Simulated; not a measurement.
# C4O4, PBE: a self-consistent calculation at fixed positions

Program: an electronic-structure code (development build), plane waves with its own PAW datasets. The cell is strained, with displaced atoms. It was generated, and needn't be a real material.

## Input

Lengths are in Å, energies in eV and positions fractional. Keys for the starting density, mixing and convergence are left out.

```yaml
crystal:
  lattice:
    - [5.77873517, -0.06329131, 0.0061989]
    - [-0.06329131, 5.73119504, 0.03056998]
    - [0.0061989, 0.03056998, 5.74105284]
  atoms:
    - { symbol: C, position: [0.94306224, 0.98236206, 0.94987349] }
    - { symbol: C, position: [0.5308679, 0.03353728, 0.45301839] }
    - { symbol: C, position: [0.46177368, 0.52597556, 0.04138087] }
    - { symbol: C, position: [0.0565993, 0.47058391, 0.51974064] }
    - { symbol: O, position: [0.05684872, 0.07714889, 0.08160268] }
    - { symbol: O, position: [0.43691427, 0.94745809, 0.55965796] }
    - { symbol: O, position: [0.55264115, 0.43065398, 0.91224941] }
    - { symbol: O, position: [0.94010534, 0.55039697, 0.43653844] }
kpoints:
  mp_grid: { grid: [3, 3, 3], shift: [0.0, 0.5, 0.0] }
magnetization:
  spin_polarized: false
scf:
  occupations: { method: fermi_dirac }
  lower_state_search: "off"
hamiltonian:
  pseudopotentials: { kind: paw }
  xc: pbe
basis:
  ecutwfc: 420
```

## Result

- Free energy: -3259.7412 eV per cell, -407.4676 eV per atom (its zero depends on the PAW datasets)
- Energy extrapolated to zero smearing: -3259.7412 eV per cell
- Valence electrons: 40
- k-points at the start of the run: 14
- Spin: not polarised

Electrons near each atom are the smooth valence density's integral over a sphere (radii in Å: C 1.06, O 0.95). The spheres may overlap, only waves up to 11 Å⁻¹ are summed, and the values aren't ionic charges.

| Atom | Electrons |
|---|---|
| C 1 | 4.70 |
| C 2 | 5.90 |
| C 3 | 5.10 |
| C 4 | 5.88 |
| O 5 | 5.98 |
| O 6 | 6.41 |
| O 7 | 6.12 |
| O 8 | 6.40 |

Long-wave Fourier components of the smooth valence density, as its integral over the cell times exp(-iG·r), in electrons:

| h k l | d, Å | Re | Im |
|---|---|---|---|
| 1 0 0 | 5.778 | -0.34 | -0.41 |
| 0 0 1 | 5.741 | -0.92 | -0.36 |
| 0 1 0 | 5.730 | -0.15 | -1.84 |
| 1 -1 0 | 4.114 | -0.25 | -2.92 |
| 0 1 1 | 4.077 | -0.06 | -5.34 |
| 1 0 1 | 4.077 | -0.54 | -4.70 |
| 1 0 -1 | 4.068 | 0.38 | 6.13 |
| 0 1 -1 | 4.034 | 0.21 | -4.20 |
| 1 1 0 | 4.024 | -0.57 | -3.50 |
| 1 -1 -1 | 3.353 | 22.3 | 1.11 |
| 1 -1 1 | 3.334 | 23.9 | 0.92 |
| 1 1 1 | 3.310 | 21.8 | 2.03 |
| 1 1 -1 | 3.281 | 23.6 | -1.38 |
| 2 0 0 | 2.889 | 19.4 | 0.65 |

This state isn't known to be the ground state.
